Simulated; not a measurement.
# Fe2O2Br2, a composed functional: a self-consistent calculation at fixed positions

Program: an electronic-structure code (development build), plane waves with its own PAW datasets. The cell is a known structure type with other elements put in, at an estimated volume. It was generated, and needn't be a real material.

## Input

Lengths are in Å, energies in eV and positions fractional. Keys for the starting density, mixing and convergence are left out.

```yaml
crystal:
  lattice:
    - [3.801288, 0.0, 0.0]
    - [0.0, 3.180368, 0.0]
    - [0.0, 0.0, 8.226447]
  atoms:
    - { symbol: Fe, position: [0.25, 0.25, 0.102], spin: 4.0 }
    - { symbol: Fe, position: [0.75, 0.75, 0.898], spin: -4.0 }
    - { symbol: O, position: [0.25, 0.75, 0.965] }
    - { symbol: O, position: [0.75, 0.25, 0.035] }
    - { symbol: Br, position: [0.25, 0.75, 0.32] }
    - { symbol: Br, position: [0.75, 0.25, 0.68] }
kpoints:
  mp_grid: { grid: [5, 6, 3], shift: [0, 0, 0] }
magnetization:
  spin_polarized: true
scf:
  occupations: { method: fermi_dirac }
hamiltonian:
  pseudopotentials: { kind: paw }
  xc: { exchange: pbe, correlation: pbe, exx: { coeff: 0.251 } }
basis:
  ecutwfc: 420
```

## Result

- Free energy: -15664.7926 eV per cell, -2610.7988 eV per atom (its zero depends on the PAW datasets)
- Energy extrapolated to zero smearing: -15664.7926 eV per cell
- Valence electrons: 58
- k-points at the start of the run: 24
- Spin: collinear
- Total spin moment of the cell: about 0.0 μB

Electrons near each atom are the smooth valence density's integral over a sphere (radii in Å: Fe 1.40, O 0.95, Br 1.40). The spheres may overlap, only waves up to 11 Å⁻¹ are summed, and the values aren't ionic charges. The spin moments are the program's own, from other spheres that don't overlap.

| Atom | Electrons | Spin moment, μB |
|---|---|---|
| Fe 1 | 16.00 | 3.89 |
| Fe 2 | 16.00 | -3.89 |
| O 3 | 5.86 | 0.04 |
| O 4 | 5.86 | -0.04 |
| Br 5 | 6.24 | 0.19 |
| Br 6 | 6.24 | -0.19 |

Long-wave Fourier components of the smooth valence density, as its integral over the cell times exp(-iG·r), in electrons:

| h k l | d, Å | Re | Im |
|---|---|---|---|
| 0 0 1 | 8.226 | 30.1 | 0.00 |
| 0 0 2 | 4.113 | 11.0 | 0.00 |
| 1 0 1 | 3.451 | -18.6 | 0.00 |
| 1 0 -1 | 3.451 | 18.6 | 0.00 |
| 0 1 1 | 2.966 | -10.1 | 0.00 |
| 0 1 -1 | 2.966 | 10.1 | 0.00 |
| 1 0 2 | 2.792 | -13.2 | 0.00 |
| 1 0 -2 | 2.792 | 13.2 | 0.00 |
| 0 0 3 | 2.742 | 4.00 | 0.00 |
| 0 1 2 | 2.516 | -25.5 | 0.00 |
| 0 1 -2 | 2.516 | 25.5 | 0.00 |
| 1 1 0 | 2.439 | -8.38 | 0.00 |
| 1 -1 0 | 2.439 | 8.38 | 0.00 |
| 1 1 1 | 2.339 | -9.28 | 0.00 |

This state isn't known to be the ground state.
